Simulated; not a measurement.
# MoCl6K2, PBE: a self-consistent calculation at fixed positions

Program: an electronic-structure code (development build), plane waves with its own PAW datasets. The cell is a slab in vacuum. It was generated, and needn't be a real material.

## Input

Lengths are in Å, energies in eV and positions fractional. Keys for the starting density, mixing and convergence are left out.

```yaml
crystal:
  lattice:
    - [7.023653, 0.0, 0.0]
    - [3.583452, -6.155065, 0.0]
    - [0.0, 0.0, 14.958628]
  atoms:
    - { symbol: Mo, position: [0.306209, 0.295486, 0.345695] }
    - { symbol: Cl, position: [0.796163, 0.284746, 0.044322] }
    - { symbol: Cl, position: [0.448215, 0.450709, 0.258358] }
    - { symbol: Cl, position: [0.448102, 0.991459, 0.251248] }
    - { symbol: Cl, position: [0.803039, 0.800077, 0.041335] }
    - { symbol: Cl, position: [0.273694, 0.803531, 0.048034] }
    - { symbol: Cl, position: [0.967072, 0.449655, 0.252743] }
    - { symbol: K, position: [0.289078, 0.311501, 0.05253] }
    - { symbol: K, position: [0.954707, 0.969923, 0.249845] }
kpoints:
  mp_grid: { grid: [3, 3, 1], shift: [0.5, 0.0, 0.0] }
magnetization:
  spin_polarized: false
scf:
  occupations: { method: fermi_dirac }
  lower_state_search: "off"
hamiltonian:
  pseudopotentials: { kind: paw }
  xc: pbe
basis:
  ecutwfc: 420
```

## Result

- Free energy: -14512.7376 eV per cell, -1612.5264 eV per atom (its zero depends on the PAW datasets)
- Energy extrapolated to zero smearing: -14512.4438 eV per cell
- Valence electrons: 74
- k-points at the start of the run: 5
- Spin: not polarised

Electrons near each atom are the smooth valence density's integral over a sphere (radii in Å: Mo 1.40, Cl 1.28, K 1.40). The spheres may overlap, only waves up to 11 Å⁻¹ are summed, and the values aren't ionic charges.

| Atom | Electrons |
|---|---|
| Mo 1 | 12.52 |
| Cl 2 | 6.01 |
| Cl 3 | 6.24 |
| Cl 4 | 6.19 |
| Cl 5 | 6.00 |
| Cl 6 | 6.00 |
| Cl 7 | 6.14 |
| K 8 | 7.77 |
| K 9 | 7.77 |

Long-wave Fourier components of the smooth valence density, as its integral over the cell times exp(-iG·r), in electrons:

| h k l | d, Å | Re | Im |
|---|---|---|---|
| 0 0 1 | 14.959 | 20.2 | -48.7 |
| 0 0 2 | 7.479 | -8.89 | -2.56 |
| 0 1 0 | 6.155 | -1.74 | -14.4 |
| 1 1 0 | 6.131 | -8.95 | 10.8 |
| 1 0 0 | 6.070 | -1.42 | -13.0 |
| 0 1 1 | 5.692 | -9.61 | 6.28 |
| 0 1 -1 | 5.692 | 13.8 | 4.12 |
| 1 1 1 | 5.673 | 13.0 | 5.35 |
| 1 1 -1 | 5.673 | -2.92 | -9.00 |
| 1 0 1 | 5.625 | -6.81 | 6.28 |
| 1 0 -1 | 5.625 | 13.9 | 3.25 |
| 0 0 3 | 4.986 | 26.8 | 2.84 |
| 0 1 2 | 4.753 | 7.62 | 1.58 |
| 0 1 -2 | 4.753 | -9.29 | 7.95 |

This state isn't known to be the ground state.
